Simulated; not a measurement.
# Sb4V2Ce2, PBE: a self-consistent calculation at fixed positions

Program: an electronic-structure code (development build), plane waves with its own PAW datasets. The cell is a known structure type with other elements put in, at an estimated volume. It was generated, and needn't be a real material.

## Input

Lengths are in Å, energies in eV and positions fractional. Keys for the starting density, mixing and convergence are left out.

```yaml
crystal:
  lattice:
    - [4.4490238, 0.0, 0.0]
    - [0.0, 4.4490238, 0.0]
    - [0.0, 0.0, 9.72302133]
  atoms:
    - { symbol: Sb, position: [0.75, 0.25, 0.5] }
    - { symbol: Sb, position: [0.25, 0.75, 0.5] }
    - { symbol: V, position: [0.75, 0.25, 0.0], spin: 2.0 }
    - { symbol: V, position: [0.25, 0.75, 0.0], spin: 2.0 }
    - { symbol: Ce, position: [0.25, 0.25, 0.2546], spin: 1.0 }
    - { symbol: Ce, position: [0.75, 0.75, 0.7454], spin: 1.0 }
    - { symbol: Sb, position: [0.25, 0.25, 0.6545] }
    - { symbol: Sb, position: [0.75, 0.75, 0.3455] }
kpoints:
  mp_grid: { grid: [4, 4, 2], shift: [0.0, 0.0, 0.0] }
magnetization:
  spin_polarized: true
scf:
  occupations: { method: cold, width: 0.0189 }
hamiltonian:
  pseudopotentials: { kind: paw }
  xc: pbe
basis:
  ecutwfc: 420
```

## Result

- Free energy: -44906.1510 eV per cell, -5613.2689 eV per atom (its zero depends on the PAW datasets)
- Energy extrapolated to zero smearing: -44906.1507 eV per cell
- Valence electrons: 110
- k-points at the start of the run: 20 (the crystal's symmetry wasn't imposed)
- Spin: collinear
- Total spin moment of the cell: about -1.1 μB

Electrons near each atom are the smooth valence density's integral over a sphere (radii in Å: Sb 1.40, V 1.40, Ce 1.40). The spheres may overlap, only waves up to 11 Å⁻¹ are summed, and the values aren't ionic charges. The spin moments are the program's own, from other spheres that don't overlap.

| Atom | Electrons | Spin moment, μB |
|---|---|---|
| Sb 1 | 13.57 | -0.02 |
| Sb 2 | 13.57 | 0.01 |
| V 3 | 11.70 | 2.70 |
| V 4 | 11.70 | -2.77 |
| Ce 5 | 9.44 | -0.43 |
| Ce 6 | 9.44 | -0.43 |
| Sb 7 | 13.45 | -0.01 |
| Sb 8 | 13.45 | -0.01 |

Long-wave Fourier components of the smooth valence density, as its integral over the cell times exp(-iG·r), in electrons:

| h k l | d, Å | Re | Im |
|---|---|---|---|
| 0 0 1 | 9.723 | -20.0 | 0.00 |
| 0 0 2 | 4.862 | 20.6 | 0.00 |
| 0 1 1 | 4.046 | 4.33 | 0.00 |
| 0 1 -1 | 4.046 | -4.33 | 0.00 |
| 1 0 1 | 4.046 | 4.33 | 0.00 |
| 1 0 -1 | 4.046 | -4.33 | 0.00 |
| 0 1 2 | 3.282 | -17.0 | 0.01 |
| 0 1 -2 | 3.282 | 17.0 | 0.01 |
| 1 0 2 | 3.282 | -17.0 | -0.01 |
| 1 0 -2 | 3.282 | 17.0 | -0.01 |
| 0 0 3 | 3.241 | 18.1 | 0.00 |
| 1 1 0 | 3.146 | 7.19 | 0.00 |
| 1 -1 0 | 3.146 | -7.19 | 0.00 |
| 1 1 1 | 2.993 | 9.10 | 0.00 |

This state isn't known to be the ground state. An open f shell has many self-consistent states, and a run often ends in a higher one.
